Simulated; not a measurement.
# P8Bi2, r2SCAN: a self-consistent calculation at fixed positions

Program: an electronic-structure code (development build), plane waves with its own PAW datasets. The cell is a known structure type with other elements put in, then strained and with its atoms displaced. It was generated, and needn't be a real material.

## Input

Lengths are in Å, energies in eV and positions fractional. Keys for the starting density, mixing and convergence are left out.

```yaml
crystal:
  lattice:
    - [5.654772, -0.05524, -0.032666]
    - [2.885142, -5.881309, -0.11011]
    - [2.286127, -0.115688, -5.930043]
  atoms:
    - { symbol: P, position: [0.504747, 0.556967, 0.799341] }
    - { symbol: P, position: [0.957753, 0.53541, 0.710741] }
    - { symbol: P, position: [0.509629, 0.440124, 0.184171] }
    - { symbol: P, position: [0.045656, 0.449272, 0.31938] }
    - { symbol: Bi, position: [0.071717, 0.871381, 0.747614] }
    - { symbol: Bi, position: [0.948374, 0.114127, 0.232851] }
    - { symbol: P, position: [0.363003, 0.817, 0.31295] }
    - { symbol: P, position: [0.818066, 0.810208, 0.183702] }
    - { symbol: P, position: [0.650159, 0.167656, 0.672551] }
    - { symbol: P, position: [0.179737, 0.184972, 0.813501] }
kpoints:
  mp_grid: { grid: [4, 3, 3], shift: [0.5, 0.5, 0.0] }
magnetization:
  spin_polarized: false
scf:
  occupations: { method: fermi_dirac }
  lower_state_search: "off"
hamiltonian:
  pseudopotentials: { kind: paw }
  xc: r2scan
basis:
  ecutwfc: 500
```

## Result

- Free energy: -30887.2072 eV per cell, -3088.7207 eV per atom (its zero depends on the PAW datasets)
- Energy extrapolated to zero smearing: -30887.1269 eV per cell
- Valence electrons: 70
- k-points at the start of the run: 18
- Spin: not polarised

Electrons near each atom are the smooth valence density's integral over a sphere (radii in Å: P 1.39, Bi 1.40). The spheres may overlap, only waves up to 11 Å⁻¹ are summed, and the values aren't ionic charges.

| Atom | Electrons |
|---|---|
| P 1 | 4.55 |
| P 2 | 4.67 |
| P 3 | 4.51 |
| P 4 | 4.50 |
| Bi 5 | 13.19 |
| Bi 6 | 13.19 |
| P 7 | 4.66 |
| P 8 | 4.67 |
| P 9 | 4.58 |
| P 10 | 4.80 |

Long-wave Fourier components of the smooth valence density, as its integral over the cell times exp(-iG·r), in electrons:

| h k l | d, Å | Re | Im |
|---|---|---|---|
| 0 0 1 | 5.915 | 1.06 | 0.34 |
| 0 1 0 | 5.851 | 9.81 | 0.60 |
| 1 1 0 | 4.813 | 18.8 | -0.91 |
| 1 0 0 | 4.789 | 19.2 | -0.87 |
| 1 1 1 | 4.593 | -4.63 | -0.63 |
| 1 0 1 | 4.487 | 6.94 | 0.42 |
| 0 1 1 | 4.227 | -7.62 | -1.24 |
| 0 1 -1 | 4.095 | 8.37 | 0.20 |
| 1 0 -1 | 3.249 | -6.13 | 0.48 |
| 1 1 -1 | 3.226 | 6.94 | -0.52 |
| 1 2 0 | 3.144 | 7.91 | 0.66 |
| 1 -1 0 | 3.124 | 6.96 | -0.41 |
| 1 2 1 | 3.107 | -22.4 | -1.67 |
| 1 1 2 | 3.031 | -9.20 | -1.82 |

This state isn't known to be the ground state.
